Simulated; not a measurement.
# Li2Be2B2O6, r2SCAN: a self-consistent calculation at fixed positions

Program: an electronic-structure code (development build), plane waves with its own PAW datasets. The cell is strained, with displaced atoms. It was generated, and needn't be a real material.

## Input

Lengths are in Å, energies in eV and positions fractional. Keys for the starting density, mixing and convergence are left out.

```yaml
crystal:
  lattice:
    - [4.792028, 0.020525, -0.070587]
    - [2.370063, 4.260764, 0.070033]
    - [1.809868, 1.692909, 5.528187]
  atoms:
    - { symbol: Li, position: [0.723917, 0.137619, 0.163303] }
    - { symbol: Li, position: [0.260974, 0.865205, 0.823053] }
    - { symbol: Be, position: [0.373586, 0.716513, 0.340055] }
    - { symbol: Be, position: [0.649293, 0.275461, 0.655974] }
    - { symbol: B, position: [0.074117, 0.399478, 0.279181] }
    - { symbol: B, position: [0.916476, 0.623127, 0.733827] }
    - { symbol: O, position: [0.121935, 0.699431, 0.198397] }
    - { symbol: O, position: [0.87845, 0.299874, 0.783307] }
    - { symbol: O, position: [0.358017, 0.101266, 0.23438] }
    - { symbol: O, position: [0.65965, 0.893049, 0.756393] }
    - { symbol: O, position: [0.261494, 0.579319, 0.642952] }
    - { symbol: O, position: [0.721628, 0.431861, 0.352948] }
kpoints:
  mp_grid: { grid: [4, 5, 3], shift: [0.0, 0.0, 0.5] }
magnetization:
  spin_polarized: false
scf:
  occupations: { method: cold, width: 0.0702 }
  lower_state_search: "off"
hamiltonian:
  pseudopotentials: { kind: paw }
  xc: r2scan
basis:
  ecutwfc: 500
```

## Result

- Free energy: -4336.0838 eV per cell, -361.3403 eV per atom (its zero depends on the PAW datasets)
- Energy extrapolated to zero smearing: -4336.0838 eV per cell
- Valence electrons: 52
- k-points at the start of the run: 31
- Spin: not polarised

Electrons near each atom are the smooth valence density's integral over a sphere (radii in Å: Li 1.40, Be 1.31, B 1.15, O 0.95). The spheres may overlap, only waves up to 11 Å⁻¹ are summed, and the values aren't ionic charges.

| Atom | Electrons |
|---|---|
| Li 1 | 3.61 |
| Li 2 | 3.40 |
| Be 3 | 4.12 |
| Be 4 | 4.08 |
| B 5 | 3.95 |
| B 6 | 4.43 |
| O 7 | 5.86 |
| O 8 | 5.84 |
| O 9 | 5.84 |
| O 10 | 5.97 |
| O 11 | 5.89 |
| O 12 | 5.91 |

Long-wave Fourier components of the smooth valence density, as its integral over the cell times exp(-iG·r), in electrons:

| h k l | d, Å | Re | Im |
|---|---|---|---|
| 0 0 1 | 5.511 | -2.74 | 0.21 |
| 1 0 0 | 4.153 | 1.37 | 0.40 |
| 0 1 0 | 4.037 | -4.18 | 0.60 |
| 1 1 1 | 3.973 | -1.28 | 0.75 |
| 0 1 1 | 3.890 | 3.36 | 0.33 |
| 1 1 0 | 3.822 | 1.57 | 0.65 |
| 1 0 1 | 3.511 | -3.43 | 0.88 |
| 1 0 -1 | 3.151 | 6.96 | -1.44 |
| 0 1 -1 | 2.857 | 9.49 | -0.23 |
| 1 1 2 | 2.838 | 17.6 | 0.40 |
| 0 0 2 | 2.756 | -22.1 | -1.44 |
| 0 1 2 | 2.705 | 2.11 | -0.41 |
| 1 1 -1 | 2.679 | -2.46 | 0.27 |
| 1 2 1 | 2.437 | 11.2 | -0.16 |

This state isn't known to be the ground state.
